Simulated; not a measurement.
# CdO6N3Ga, PBE: a self-consistent calculation at fixed positions

Program: an electronic-structure code (development build), plane waves with its own PAW datasets. The cell is a known structure type with other elements put in, then strained and with its atoms displaced. It was generated, and needn't be a real material.

## Input

Lengths are in Å, energies in eV and positions fractional. Keys for the starting density, mixing and convergence are left out.

```yaml
crystal:
  lattice:
    - [3.72718, 2.128658, 3.070868]
    - [-3.569418, 2.077989, 2.91169]
    - [0.035001, -4.336772, 3.08433]
  atoms:
    - { symbol: Cd, position: [0.093159, 0.092669, 0.086104] }
    - { symbol: O, position: [0.288712, 0.174684, 0.665816] }
    - { symbol: O, position: [0.667577, 0.292117, 0.178616] }
    - { symbol: O, position: [0.178615, 0.667799, 0.293198] }
    - { symbol: O, position: [0.901892, 0.201804, 0.698203] }
    - { symbol: O, position: [0.702283, 0.897649, 0.204893] }
    - { symbol: O, position: [0.205339, 0.703787, 0.898588] }
    - { symbol: "N", position: [0.081169, 0.134305, 0.578016] }
    - { symbol: "N", position: [0.578382, 0.082902, 0.125216] }
    - { symbol: "N", position: [0.126577, 0.586021, 0.082585] }
    - { symbol: Ga, position: [0.624598, 0.621026, 0.623902] }
kpoints:
  mp_grid: { grid: [4, 4, 4], shift: [0.0, 0.5, 0.5] }
magnetization:
  spin_polarized: false
scf:
  occupations: { method: fermi_dirac }
  lower_state_search: "off"
hamiltonian:
  pseudopotentials: { kind: paw }
  xc: pbe
basis:
  ecutwfc: 420
```

## Result

- Free energy: -16581.0606 eV per cell, -1507.3691 eV per atom (its zero depends on the PAW datasets)
- Energy extrapolated to zero smearing: -16581.0605 eV per cell
- Valence electrons: 84
- k-points at the start of the run: 32
- Spin: not polarised

Electrons near each atom are the smooth valence density's integral over a sphere (radii in Å: Cd 1.40, O 0.95, N 1.02, Ga 1.40). The spheres may overlap, only waves up to 11 Å⁻¹ are summed, and the values aren't ionic charges.

| Atom | Electrons |
|---|---|
| Cd 1 | 18.64 |
| O 2 | 6.04 |
| O 3 | 6.09 |
| O 4 | 6.00 |
| O 5 | 6.13 |
| O 6 | 6.05 |
| O 7 | 6.05 |
| N 8 | 6.46 |
| N 9 | 6.39 |
| N 10 | 6.27 |
| Ga 11 | 11.39 |

Long-wave Fourier components of the smooth valence density, as its integral over the cell times exp(-iG·r), in electrons:

| h k l | d, Å | Re | Im |
|---|---|---|---|
| 0 0 1 | 5.321 | 12.1 | -6.50 |
| 1 0 0 | 5.277 | 12.0 | -7.08 |
| 0 1 0 | 5.053 | 11.8 | -6.90 |
| 1 0 1 | 3.772 | 11.2 | -13.7 |
| 1 0 -1 | 3.723 | 11.4 | -5.62 |
| 0 1 -1 | 3.675 | 11.8 | 4.63 |
| 1 1 0 | 3.654 | 10.8 | -14.2 |
| 0 1 1 | 3.654 | 11.5 | -13.1 |
| 1 -1 0 | 3.646 | 11.8 | 4.58 |
| 1 -1 1 | 3.026 | -6.89 | 8.53 |
| 1 1 1 | 3.019 | 19.2 | 4.46 |
| 1 1 -1 | 3.005 | -7.53 | 7.95 |
| 1 -1 -1 | 2.989 | -6.76 | -9.06 |
| 0 0 2 | 2.661 | -4.27 | -32.0 |

This state isn't known to be the ground state.
